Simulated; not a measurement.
# YBaFe2O5, LDA with spin-orbit coupling: a self-consistent calculation at fixed positions

Program: an electronic-structure code (development build), plane waves with its own PAW datasets. The cell is strained, with displaced atoms. It was generated, and needn't be a real material.

## Input

Lengths are in Å, energies in eV and positions fractional. Keys for the starting density, mixing and convergence are left out.

```yaml
crystal:
  lattice:
    - [3.870142, 0.033589, 0.017104]
    - [0.033464, 3.861473, 0.016282]
    - [0.032923, 0.031459, 7.503498]
  atoms:
    - { symbol: "Y", position: [0.01285, 0.009445, 0.508452] }
    - { symbol: Ba, position: [0.009044, 0.019685, 0.005769] }
    - { symbol: Fe, position: [0.500155, 0.491007, 0.267425] }
    - { symbol: Fe, position: [0.511926, 0.504583, 0.725665] }
    - { symbol: O, position: [0.499785, 0.512732, 0.990931] }
    - { symbol: O, position: [0.477296, 0.989499, 0.314086] }
    - { symbol: O, position: [0.521638, 0.025706, 0.679791] }
    - { symbol: O, position: [0.02341, 0.494561, 0.299604] }
    - { symbol: O, position: [0.010379, 0.495391, 0.68464] }
kpoints:
  mp_grid: { grid: [5, 5, 3], shift: [0.5, 0.5, 0.0] }
magnetization:
  noncollinear: true
  spin_orbit: true
scf:
  occupations: { method: methfessel_paxton, width: 0.1888 }
hamiltonian:
  pseudopotentials: { kind: paw_fr }
  xc: lda
basis:
  ecutwfc: 420
```

## Result

- Free energy: -21153.3994 eV per cell, -2350.3777 eV per atom (its zero depends on the PAW datasets)
- Energy extrapolated to zero smearing: -21153.3947 eV per cell
- Valence electrons: 83
- k-points at the start of the run: 38
- Spin: spinor wavefunctions, with every site's spin moment under 0.01 μB

Electrons near each atom are the smooth valence density's integral over a sphere (radii in Å: Y 1.40, Ba 1.40, Fe 1.40, O 0.95). The spheres may overlap, only waves up to 11 Å⁻¹ are summed, and the values aren't ionic charges.

| Atom | Electrons |
|---|---|
| Y 1 | 9.01 |
| Ba 2 | 7.39 |
| Fe 3 | 16.29 |
| Fe 4 | 16.35 |
| O 5 | 5.59 |
| O 6 | 5.65 |
| O 7 | 5.68 |
| O 8 | 5.65 |
| O 9 | 5.67 |

Long-wave Fourier components of the smooth valence density, as the integral over the cell of the density times exp(-iG·r), in electrons:

| h k l | d, Å | Re | Im |
|---|---|---|---|
| 0 0 1 | 7.503 | -8.19 | 0.15 |
| 1 0 0 | 3.870 | -18.9 | -0.98 |
| 0 1 0 | 3.861 | -19.0 | -1.77 |
| 0 0 2 | 3.752 | -22.1 | -2.54 |
| 1 0 1 | 3.451 | -5.37 | 0.36 |
| 0 1 1 | 3.445 | -4.04 | 0.52 |
| 1 0 -1 | 3.427 | -0.39 | 0.50 |
| 0 1 -1 | 3.421 | -3.87 | 0.58 |
| 1 1 0 | 2.757 | 16.7 | -1.05 |
| 1 -1 0 | 2.710 | 16.4 | 0.03 |
| 1 0 2 | 2.705 | 24.3 | -1.29 |
| 0 1 2 | 2.702 | 23.9 | 0.62 |
| 1 0 -2 | 2.682 | 21.7 | 0.13 |
| 0 1 -2 | 2.679 | 24.9 | 0.28 |

This state isn't known to be the ground state.
